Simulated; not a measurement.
# Bi4Fe4O12, PBE +U: a self-consistent calculation at fixed positions

Program: an electronic-structure code (development build), plane waves with its own PAW datasets. The cell matches entry 4333972 of the Crystallography Open Database, at 1.026 times its volume per atom.

## Input

Lengths are in Å, energies in eV and positions fractional. Keys for the starting density, mixing and convergence are left out.

```yaml
crystal:
  lattice:
    - [5.62461442, 0.0, 0.0]
    - [2.81235764, 4.93219049, 0.0]
    - [5.62481613, 3.20886123, 9.19885522]
  atoms:
    - { symbol: Bi, position: [0.34877, 0.54186, 0.097835] }
    - { symbol: Bi, position: [0.34877, 0.54186, 0.597835] }
    - { symbol: Bi, position: [0.8489, 0.0422, 0.34785] }
    - { symbol: Bi, position: [0.8489, 0.0422, 0.84785] }
    - { symbol: Fe, position: [0.1307, 0.2047, 0.48605] }
    - { symbol: Fe, position: [0.1307, 0.2047, 0.98605] }
    - { symbol: Fe, position: [0.6265, 0.7033, 0.23785] }
    - { symbol: Fe, position: [0.6265, 0.7033, 0.73785] }
    - { symbol: O, position: [0.81, 0.408, 0.399] }
    - { symbol: O, position: [0.81, 0.408, 0.899] }
    - { symbol: O, position: [0.423, 0.393, 0.324] }
    - { symbol: O, position: [0.423, 0.393, 0.824] }
    - { symbol: O, position: [0.465, 0.903, 0.0805] }
    - { symbol: O, position: [0.465, 0.903, 0.5805] }
    - { symbol: O, position: [0.97, 0.4, 0.1315] }
    - { symbol: O, position: [0.97, 0.4, 0.6315] }
    - { symbol: O, position: [0.332, 0.888, 0.382] }
    - { symbol: O, position: [0.332, 0.888, 0.882] }
    - { symbol: O, position: [0.912, 0.885, 0.1595] }
    - { symbol: O, position: [0.912, 0.885, 0.6595] }
kpoints:
  mp_grid: { grid: [4, 4, 2], shift: [0.0, 0.5, 0.0] }
magnetization:
  spin_polarized: true
scf:
  occupations: { method: fermi_dirac }
hamiltonian:
  pseudopotentials: { kind: paw }
  xc: pbe
  hubbard: { projectors: atomic, sites: [{ species: Fe, l: d, u_eff: 2.95 }] }
basis:
  ecutwfc: 420
```

## Result

- Free energy: -74305.8301 eV per cell, -3715.2915 eV per atom (its zero depends on the PAW datasets)
- Energy extrapolated to zero smearing: -74305.8298 eV per cell
- Valence electrons: 196
- k-points at the start of the run: 16 (the crystal's symmetry wasn't imposed)
- Spin: collinear
- Total spin moment of the cell: about 0.0 μB

Electrons near each atom are the smooth valence density's integral over a sphere (radii in Å: Bi 1.40, Fe 1.40, O 0.95). The spheres may overlap, only waves up to 11 Å⁻¹ are summed, and the values aren't ionic charges. The spin moments are the program's own, from other spheres that don't overlap.

| Atom | Electrons | Spin moment, μB |
|---|---|---|
| Bi 1 | 12.67 | 0.00 |
| Bi 2 | 12.67 | 0.00 |
| Bi 3 | 12.64 | 0.00 |
| Bi 4 | 12.64 | 0.00 |
| Fe 5 | 15.50 | -3.72 |
| Fe 6 | 15.50 | -3.72 |
| Fe 7 | 15.87 | 3.67 |
| Fe 8 | 15.87 | 3.67 |
| O 9 | 5.66 | -0.05 |
| O 10 | 5.66 | -0.05 |
| O 11 | 5.67 | -0.06 |
| O 12 | 5.67 | -0.06 |
| O 13 | 5.66 | 0.05 |
| O 14 | 5.66 | 0.05 |
| O 15 | 5.66 | -0.06 |
| O 16 | 5.66 | -0.06 |
| O 17 | 5.68 | 0.05 |
| O 18 | 5.68 | 0.05 |
| O 19 | 5.67 | 0.05 |
| O 20 | 5.67 | 0.05 |

Long-wave Fourier components of the smooth valence density, as its integral over the cell times exp(-iG·r), in electrons:

| h k l | d, Å | Re | Im |
|---|---|---|---|
| 0 1 0 | 4.657 | -1.28 | 1.24 |
| 1 1 2 | 4.600 | 0.91 | 0.53 |
| 1 0 0 | 4.600 | -2.15 | 0.47 |
| 0 0 2 | 4.599 | -2.07 | 0.58 |
| 0 1 2 | 3.996 | 33.0 | -15.3 |
| 1 0 2 | 3.995 | 7.26 | -36.5 |
| 1 1 0 | 3.995 | 2.68 | -35.0 |
| 1 2 2 | 2.839 | -50.9 | 27.7 |
| 1 -1 0 | 2.839 | 35.1 | 43.3 |
| 0 1 -2 | 2.838 | -14.7 | -53.7 |
| 1 1 4 | 2.812 | -8.48 | -50.1 |
| 1 0 -2 | 2.812 | 30.7 | -43.2 |
| 2 1 2 | 2.812 | -49.2 | -19.2 |
| 0 2 2 | 2.424 | 0.93 | -1.68 |

This state isn't known to be the ground state.
